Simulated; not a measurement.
# Eu2O2P4Ni4Y2, PBE: a self-consistent calculation at fixed positions

Program: an electronic-structure code (development build), plane waves with its own PAW datasets. The cell is a stack of two films. It was generated, and needn't be a real material.

## Input

Lengths are in Å, energies in eV and positions fractional. Keys for the starting density, mixing and convergence are left out.

```yaml
crystal:
  lattice:
    - [3.722107, -0.006104, 0.001227]
    - [0.006104, -3.727447, -0.004916]
    - [0.005064, 0.020294, 15.351888]
  atoms:
    - { symbol: Eu, position: [0.268179, 0.913278, 0.072928] }
    - { symbol: Eu, position: [0.797233, 0.399649, 0.235629] }
    - { symbol: O, position: [0.775648, 0.45295, 0.069952] }
    - { symbol: O, position: [0.276133, 0.888296, 0.229028] }
    - { symbol: P, position: [0.168888, 0.938492, 0.531157] }
    - { symbol: P, position: [0.678854, 0.408685, 0.849995] }
    - { symbol: P, position: [0.134252, 0.923013, 0.368429] }
    - { symbol: P, position: [0.613656, 0.361505, 0.688031] }
    - { symbol: Ni, position: [0.180689, 0.368257, 0.606362] }
    - { symbol: Ni, position: [0.641691, 0.901746, 0.942086] }
    - { symbol: Ni, position: [0.666459, 0.834739, 0.59547] }
    - { symbol: Ni, position: [0.131505, 0.44316, 0.930491] }
    - { symbol: "Y", position: [0.693215, 0.436437, 0.457319] }
    - { symbol: "Y", position: [0.122618, 0.897509, 0.77502] }
kpoints:
  mp_grid: { grid: [5, 5, 2], shift: [0.5, 0.0, 0.0] }
magnetization:
  spin_polarized: false
scf:
  occupations: { method: fermi_dirac }
  lower_state_search: "off"
hamiltonian:
  pseudopotentials: { kind: paw }
  xc: pbe
basis:
  ecutwfc: 420
```

## Result

- Free energy: -52744.5280 eV per cell, -3767.4663 eV per atom (its zero depends on the PAW datasets)
- Energy extrapolated to zero smearing: -52743.6676 eV per cell
- Valence electrons: 160
- k-points at the start of the run: 26
- Spin: not polarised

Electrons near each atom are the smooth valence density's integral over a sphere (radii in Å: Eu 1.40, O 0.95, P 1.39, Ni 1.38, Y 1.40). The spheres may overlap, only waves up to 11 Å⁻¹ are summed, and the values aren't ionic charges.

| Atom | Electrons |
|---|---|
| Eu 1 | 14.90 |
| Eu 2 | 14.77 |
| O 3 | 5.52 |
| O 4 | 5.59 |
| P 5 | 5.62 |
| P 6 | 5.11 |
| P 7 | 4.52 |
| P 8 | 5.12 |
| Ni 9 | 18.61 |
| Ni 10 | 17.85 |
| Ni 11 | 18.45 |
| Ni 12 | 17.95 |
| Y 13 | 9.10 |
| Y 14 | 9.04 |

Long-wave Fourier components of the smooth valence density, as its integral over the cell times exp(-iG·r), in electrons:

| h k l | d, Å | Re | Im |
|---|---|---|---|
| 0 0 1 | 15.352 | 11.0 | 16.1 |
| 0 0 2 | 7.676 | 24.9 | -17.2 |
| 0 0 3 | 5.117 | 10.8 | 46.3 |
| 0 0 4 | 3.838 | -8.42 | 3.95 |
| 0 1 0 | 3.727 | -4.62 | 6.49 |
| 1 0 0 | 3.722 | 3.96 | 0.97 |
| 0 1 -1 | 3.624 | 10.2 | 4.55 |
| 0 1 1 | 3.620 | 2.84 | 8.11 |
| 1 0 1 | 3.618 | 8.28 | -6.93 |
| 1 0 -1 | 3.617 | -4.31 | -6.70 |
| 0 1 -2 | 3.357 | 0.30 | 11.4 |
| 1 0 2 | 3.350 | -13.8 | 3.56 |
| 0 1 2 | 3.349 | 3.89 | 3.73 |
| 1 0 -2 | 3.348 | -1.72 | -4.31 |

This state isn't known to be the ground state.
